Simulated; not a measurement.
# Tl2HgSnF4, PBE: a self-consistent calculation at fixed positions

Program: an electronic-structure code (development build), plane waves with its own PAW datasets. The cell is a known structure type with other elements put in, at an estimated volume. It was generated, and needn't be a real material.

## Input

Lengths are in Å, energies in eV and positions fractional. Keys for the starting density, mixing and convergence are left out.

```yaml
crystal:
  lattice:
    - [-3.584277, 3.584277, 3.054981]
    - [3.584277, -3.584277, 3.054981]
    - [3.584277, 3.584277, -3.054981]
  atoms:
    - { symbol: Tl, position: [0.5, 0.0, 0.5] }
    - { symbol: Tl, position: [0.0, 0.5, 0.5] }
    - { symbol: Hg, position: [0.5, 0.5, 0.0] }
    - { symbol: Sn, position: [0.0, 0.0, 0.0] }
    - { symbol: F, position: [0.42321, 0.42321, 0.36514] }
    - { symbol: F, position: [0.57679, 0.94193, 0.0] }
    - { symbol: F, position: [0.05807, 0.05807, 0.63486] }
    - { symbol: F, position: [0.94193, 0.57679, 0.0] }
kpoints:
  mp_grid: { grid: [4, 4, 4], shift: [0.0, 0.0, 0.0] }
magnetization:
  spin_polarized: false
scf:
  occupations: { method: fermi_dirac }
  lower_state_search: "off"
hamiltonian:
  pseudopotentials: { kind: paw }
  xc: pbe
basis:
  ecutwfc: 420
```

## Result

- Free energy: -45958.7571 eV per cell, -5744.8446 eV per atom (its zero depends on the PAW datasets)
- Energy extrapolated to zero smearing: -45958.7296 eV per cell
- Valence electrons: 88
- k-points at the start of the run: 13
- Spin: not polarised

Electrons near each atom are the smooth valence density's integral over a sphere (radii in Å: Tl 1.40, Hg 1.40, Sn 1.40, F 0.96). The spheres may overlap, only waves up to 11 Å⁻¹ are summed, and the values aren't ionic charges.

| Atom | Electrons |
|---|---|
| Tl 1 | 11.15 |
| Tl 2 | 11.15 |
| Hg 3 | 18.56 |
| Sn 4 | 11.96 |
| F 5 | 6.64 |
| F 6 | 6.64 |
| F 7 | 6.64 |
| F 8 | 6.64 |

Long-wave Fourier components of the smooth valence density, as its integral over the cell times exp(-iG·r), in electrons:

| h k l | d, Å | Re | Im |
|---|---|---|---|
| 0 0 1 | 5.069 | 12.1 | 0.00 |
| 1 -1 0 | 5.069 | 12.1 | 0.00 |
| 0 1 -1 | 4.650 | -5.03 | 0.00 |
| 0 1 0 | 4.650 | -5.03 | 0.00 |
| 1 0 0 | 4.650 | -5.03 | 0.00 |
| 1 0 -1 | 4.650 | -5.03 | 0.00 |
| 1 -1 1 | 3.584 | 23.9 | 0.00 |
| 1 -1 -1 | 3.584 | 23.9 | 0.00 |
| 1 1 -1 | 3.055 | 12.8 | 0.00 |
| 0 1 1 | 2.839 | -4.54 | 14.5 |
| 0 1 -2 | 2.839 | -4.54 | 14.5 |
| 1 0 1 | 2.839 | -4.54 | 14.5 |
| 1 0 -2 | 2.839 | -4.54 | 14.5 |
| 1 -2 0 | 2.839 | -4.54 | 14.5 |

This state isn't known to be the ground state.
